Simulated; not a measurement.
# UNi2Ge2, PBE +U: a self-consistent calculation at fixed positions

Program: an electronic-structure code (development build), plane waves with its own PAW datasets. The cell matches entry 1540359 of the Crystallography Open Database, at 1.014 times its volume per atom.

## Input

Lengths are in Å, energies in eV and positions fractional. Keys for the starting density, mixing and convergence are left out.

```yaml
crystal:
  lattice:
    - [-2.06259462, 2.06259462, 4.75411484]
    - [2.06259462, -2.06259462, 4.75411484]
    - [2.06259462, 2.06259462, -4.75411484]
  atoms:
    - { symbol: U, position: [0.0, 0.0, 0.0], spin: 2.0 }
    - { symbol: Ni, position: [0.75, 0.25, 0.5], spin: 2.0 }
    - { symbol: Ni, position: [0.25, 0.75, 0.5], spin: 2.0 }
    - { symbol: Ge, position: [0.376, 0.376, 0.0] }
    - { symbol: Ge, position: [0.624, 0.624, 0.0] }
kpoints:
  mp_grid: { grid: [5, 5, 6], shift: [0.5, 0.5, 0.5] }
magnetization:
  spin_polarized: true
scf:
  occupations: { method: cold, width: 0.0231 }
hamiltonian:
  pseudopotentials: { kind: paw }
  xc: pbe
  hubbard:
    projectors: all-electron-ortho-atomic
    sites:
      - { species: Ni, l: d, u_eff: 4.77 }
      - { species: U, l: f, u_eff: 5.39 }
basis:
  ecutwfc: 420
```

## Result

- Free energy: -34355.7196 eV per cell, -6871.1439 eV per atom (its zero depends on the PAW datasets)
- Energy extrapolated to zero smearing: -34355.7196 eV per cell
- Valence electrons: 78
- k-points at the start of the run: 45
- Spin: collinear
- Total spin moment of the cell: about 2.9 μB

Electrons near each atom are the smooth valence density's integral over a sphere (radii in Å: U 1.40, Ni 1.38, Ge 1.40). The spheres may overlap, only waves up to 11 Å⁻¹ are summed, and the values aren't ionic charges. The spin moments are the program's own, from other spheres that don't overlap.

| Atom | Electrons | Spin moment, μB |
|---|---|---|
| U 1 | 11.11 | 2.71 |
| Ni 2 | 17.90 | -0.03 |
| Ni 3 | 17.90 | -0.03 |
| Ge 4 | 13.34 | -0.01 |
| Ge 5 | 13.34 | -0.01 |

Long-wave Fourier components of the smooth valence density, as the integral over the cell of the density times exp(-iG·r), in electrons:

| h k l | d, Å | Re | Im |
|---|---|---|---|
| 1 1 -1 | 4.754 | -22.4 | 0.00 |
| 0 1 0 | 3.784 | -7.89 | 0.00 |
| 0 1 -1 | 3.784 | -7.89 | 0.00 |
| 1 0 0 | 3.784 | -7.89 | 0.00 |
| 1 0 -1 | 3.784 | -7.89 | 0.00 |
| 0 0 1 | 2.917 | -2.76 | 0.00 |
| 1 -1 0 | 2.917 | -2.76 | 0.00 |
| 1 2 -2 | 2.513 | 16.0 | 0.00 |
| 1 2 -1 | 2.513 | 16.0 | 0.00 |
| 2 1 -2 | 2.513 | 16.0 | 0.00 |
| 2 1 -1 | 2.513 | 16.0 | 0.00 |
| 0 2 -1 | 2.486 | 28.9 | 0.00 |
| 1 1 0 | 2.486 | 28.9 | 0.00 |
| 1 1 -2 | 2.486 | 28.9 | 0.00 |

This state isn't known to be the ground state. An open f shell has many self-consistent states, and a run often ends in a higher one.
